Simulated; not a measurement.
# NdSrFe2O5, a composed functional: a self-consistent calculation at fixed positions

Program: an electronic-structure code (development build), plane waves with its own PAW datasets. The cell is a known structure type with other elements put in, then strained and with its atoms displaced. It was generated, and needn't be a real material.

## Input

Lengths are in Å, energies in eV and positions fractional. Keys for the starting density, mixing and convergence are left out.

```yaml
crystal:
  lattice:
    - [3.934084, -0.028042, -0.02818]
    - [-0.027998, 3.9585, -0.026643]
    - [-0.054349, -0.051467, 7.582405]
  atoms:
    - { symbol: Nd, position: [0.002797, 0.995714, 0.503155] }
    - { symbol: Sr, position: [0.992454, 0.024695, 0.998829] }
    - { symbol: Fe, position: [0.491901, 0.503766, 0.247935] }
    - { symbol: Fe, position: [0.508163, 0.493341, 0.746419] }
    - { symbol: O, position: [0.511283, 0.53498, 0.018881] }
    - { symbol: O, position: [0.508053, 0.987074, 0.28886] }
    - { symbol: O, position: [0.520571, 0.02828, 0.695933] }
    - { symbol: O, position: [0.010397, 0.511192, 0.299225] }
    - { symbol: O, position: [0.025667, 0.496419, 0.704023] }
kpoints:
  mp_grid: { grid: [5, 5, 3], shift: [0.0, 0.0, 0.5] }
magnetization:
  spin_polarized: false
scf:
  occupations: { method: cold, width: 0.0632 }
  lower_state_search: "off"
hamiltonian:
  pseudopotentials: { kind: paw }
  xc: { exchange: pbe, correlation: lyp }
basis:
  ecutwfc: 420
```

## Result

- Free energy: -22675.0098 eV per cell, -2519.4455 eV per atom (its zero depends on the PAW datasets)
- Energy extrapolated to zero smearing: -22675.0088 eV per cell
- Valence electrons: 86
- k-points at the start of the run: 38
- Spin: not polarised

Electrons near each atom are the smooth valence density's integral over a sphere (radii in Å: Nd 1.40, Sr 1.40, Fe 1.40, O 0.95). The spheres may overlap, only waves up to 11 Å⁻¹ are summed, and the values aren't ionic charges.

| Atom | Electrons |
|---|---|
| Nd 1 | 11.48 |
| Sr 2 | 7.97 |
| Fe 3 | 16.57 |
| Fe 4 | 16.12 |
| O 5 | 5.70 |
| O 6 | 5.65 |
| O 7 | 5.68 |
| O 8 | 5.66 |
| O 9 | 5.67 |

Long-wave Fourier components of the smooth valence density, as its integral over the cell times exp(-iG·r), in electrons:

| h k l | d, Å | Re | Im |
|---|---|---|---|
| 0 0 1 | 7.581 | -4.72 | -0.51 |
| 0 1 0 | 3.958 | -16.2 | -0.07 |
| 1 0 0 | 3.933 | -16.2 | 0.28 |
| 0 0 2 | 3.791 | -23.0 | -2.98 |
| 0 1 -1 | 3.528 | -9.59 | -0.35 |
| 1 0 -1 | 3.512 | -6.07 | -0.11 |
| 0 1 1 | 3.489 | -4.39 | 0.62 |
| 1 0 1 | 3.471 | -8.26 | 1.65 |
| 1 -1 0 | 2.810 | 19.1 | 2.16 |
| 1 1 0 | 2.770 | 19.0 | 0.93 |
| 0 1 -2 | 2.756 | 28.2 | -0.05 |
| 1 0 -2 | 2.749 | 27.4 | -1.86 |
| 0 1 2 | 2.719 | 26.6 | 1.54 |
| 1 0 2 | 2.710 | 27.2 | 2.97 |

This state isn't known to be the ground state.
